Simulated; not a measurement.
# O6Co2Ba2, PBE: a self-consistent calculation at fixed positions

Program: an electronic-structure code (development build), plane waves with its own PAW datasets. The cell is strained, with displaced atoms. It was generated, and needn't be a real material.

## Input

Lengths are in Å, energies in eV and positions fractional. Keys for the starting density, mixing and convergence are left out.

```yaml
crystal:
  lattice:
    - [2.775489, 4.99518, -0.190127]
    - [-2.852407, 5.039588, -0.092342]
    - [-0.082316, -0.137285, 4.695263]
  atoms:
    - { symbol: O, position: [0.299529, 0.850757, 0.538102] }
    - { symbol: O, position: [0.878598, 0.840204, 0.545529] }
    - { symbol: O, position: [0.831629, 0.297412, 0.531117] }
    - { symbol: Co, position: [0.023476, 0.981544, 0.25266] }
    - { symbol: Co, position: [0.995966, 0.995304, 0.740397] }
    - { symbol: Ba, position: [0.336007, 0.305123, 0.503409] }
    - { symbol: Ba, position: [0.677056, 0.681566, 0.963451] }
    - { symbol: O, position: [0.683337, 0.155229, 0.984568] }
    - { symbol: O, position: [0.116296, 0.17632, 0.030281] }
    - { symbol: O, position: [0.150981, 0.664057, 0.022244] }
kpoints:
  mp_grid: { grid: [4, 4, 4], shift: [0.0, 0.0, 0.0] }
magnetization:
  spin_polarized: false
scf:
  occupations: { method: gaussian, width: 0.1741 }
  lower_state_search: "off"
hamiltonian:
  pseudopotentials: { kind: paw }
  xc: pbe
basis:
  ecutwfc: 420
```

## Result

- Free energy: -25557.4891 eV per cell, -2555.7489 eV per atom (its zero depends on the PAW datasets)
- Energy extrapolated to zero smearing: -25557.4030 eV per cell
- Valence electrons: 90
- k-points at the start of the run: 36
- Spin: not polarised

Electrons near each atom are the smooth valence density's integral over a sphere (radii in Å: O 0.95, Co 1.39, Ba 1.40). The spheres may overlap, only waves up to 11 Å⁻¹ are summed, and the values aren't ionic charges.

| Atom | Electrons |
|---|---|
| O 1 | 5.70 |
| O 2 | 5.79 |
| O 3 | 5.63 |
| Co 4 | 17.81 |
| Co 5 | 18.99 |
| Ba 6 | 7.38 |
| Ba 7 | 7.39 |
| O 8 | 5.59 |
| O 9 | 5.63 |
| O 10 | 5.57 |

Long-wave Fourier components of the smooth valence density, as its integral over the cell times exp(-iG·r), in electrons:

| h k l | d, Å | Re | Im |
|---|---|---|---|
| 1 1 0 | 5.011 | 31.1 | 1.73 |
| 0 1 0 | 4.941 | 31.9 | 0.96 |
| 1 0 0 | 4.870 | 33.2 | -1.33 |
| 0 0 1 | 4.687 | -0.87 | 4.08 |
| 1 1 -1 | 3.526 | -2.11 | -0.69 |
| 1 0 -1 | 3.481 | 4.87 | 2.67 |
| 0 1 1 | 3.405 | -3.52 | 1.42 |
| 0 1 -1 | 3.396 | -2.09 | -0.48 |
| 1 1 1 | 3.328 | -3.66 | 0.73 |
| 1 0 1 | 3.282 | -5.77 | 1.02 |
| 1 2 0 | 2.894 | 22.4 | 0.67 |
| 2 1 0 | 2.851 | 22.7 | -0.08 |
| 1 -1 0 | 2.812 | 20.9 | -3.17 |
| 2 1 -1 | 2.512 | 2.37 | -2.86 |

This state isn't known to be the ground state.
